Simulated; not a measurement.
# Mg3Br6, PBE: a self-consistent calculation at fixed positions

Program: an electronic-structure code (development build), plane waves with its own PAW datasets. The cell is a slab in vacuum. It was generated, and needn't be a real material.

## Input

Lengths are in Å, energies in eV and positions fractional. Keys for the starting density, mixing and convergence are left out.

```yaml
crystal:
  lattice:
    - [3.78814, 0.0, 0.0]
    - [0.119812, -6.235639, 0.0]
    - [0.0, 0.0, 20.816512]
  atoms:
    - { symbol: Mg, position: [0.523402, 0.992821, 0.141457] }
    - { symbol: Mg, position: [0.987354, 0.939131, 0.302465] }
    - { symbol: Mg, position: [0.457133, 0.91775, 0.466541] }
    - { symbol: Br, position: [0.050383, 0.236339, 0.083203] }
    - { symbol: Br, position: [0.503266, 0.218798, 0.245347] }
    - { symbol: Br, position: [0.942752, 0.193102, 0.415009] }
    - { symbol: Br, position: [0.597024, 0.749744, 0.027116] }
    - { symbol: Br, position: [0.037172, 0.71857, 0.195553] }
    - { symbol: Br, position: [0.464696, 0.687078, 0.359108] }
kpoints:
  mp_grid: { grid: [5, 3, 1], shift: [0.5, 0.5, 0.0] }
magnetization:
  spin_polarized: false
scf:
  occupations: { method: fermi_dirac }
  lower_state_search: "off"
hamiltonian:
  pseudopotentials: { kind: paw }
  xc: pbe
basis:
  ecutwfc: 420
```

## Result

- Free energy: -22479.5930 eV per cell, -2497.7326 eV per atom (its zero depends on the PAW datasets)
- Energy extrapolated to zero smearing: -22479.5080 eV per cell
- Valence electrons: 72
- k-points at the start of the run: 8
- Spin: not polarised

Electrons near each atom are the smooth valence density's integral over a sphere (radii in Å: Mg 1.40, Br 1.40). The spheres may overlap, only waves up to 11 Å⁻¹ are summed, and the values aren't ionic charges.

| Atom | Electrons |
|---|---|
| Mg 1 | 8.83 |
| Mg 2 | 8.80 |
| Mg 3 | 8.69 |
| Br 4 | 6.02 |
| Br 5 | 6.10 |
| Br 6 | 6.07 |
| Br 7 | 5.85 |
| Br 8 | 6.11 |
| Br 9 | 6.11 |

Long-wave Fourier components of the smooth valence density, as its integral over the cell times exp(-iG·r), in electrons:

| h k l | d, Å | Re | Im |
|---|---|---|---|
| 0 0 1 | 20.817 | -1.47 | -45.8 |
| 0 0 2 | 10.408 | -1.10 | 0.20 |
| 0 0 3 | 6.939 | -2.66 | -13.1 |
| 0 1 0 | 6.236 | 25.0 | 7.90 |
| 0 1 1 | 5.973 | -1.34 | -17.1 |
| 0 1 -1 | 5.973 | -8.18 | 14.3 |
| 0 1 2 | 5.349 | -3.53 | 0.75 |
| 0 1 -2 | 5.349 | 3.62 | 1.95 |
| 0 0 4 | 5.204 | 0.05 | 1.92 |
| 0 1 3 | 4.638 | -9.32 | -1.24 |
| 0 1 -3 | 4.638 | -5.71 | 7.93 |
| 0 0 5 | 4.163 | -4.57 | -5.83 |
| 0 1 4 | 3.995 | 0.46 | 5.68 |
| 0 1 -4 | 3.995 | 0.30 | 1.41 |

This state isn't known to be the ground state.
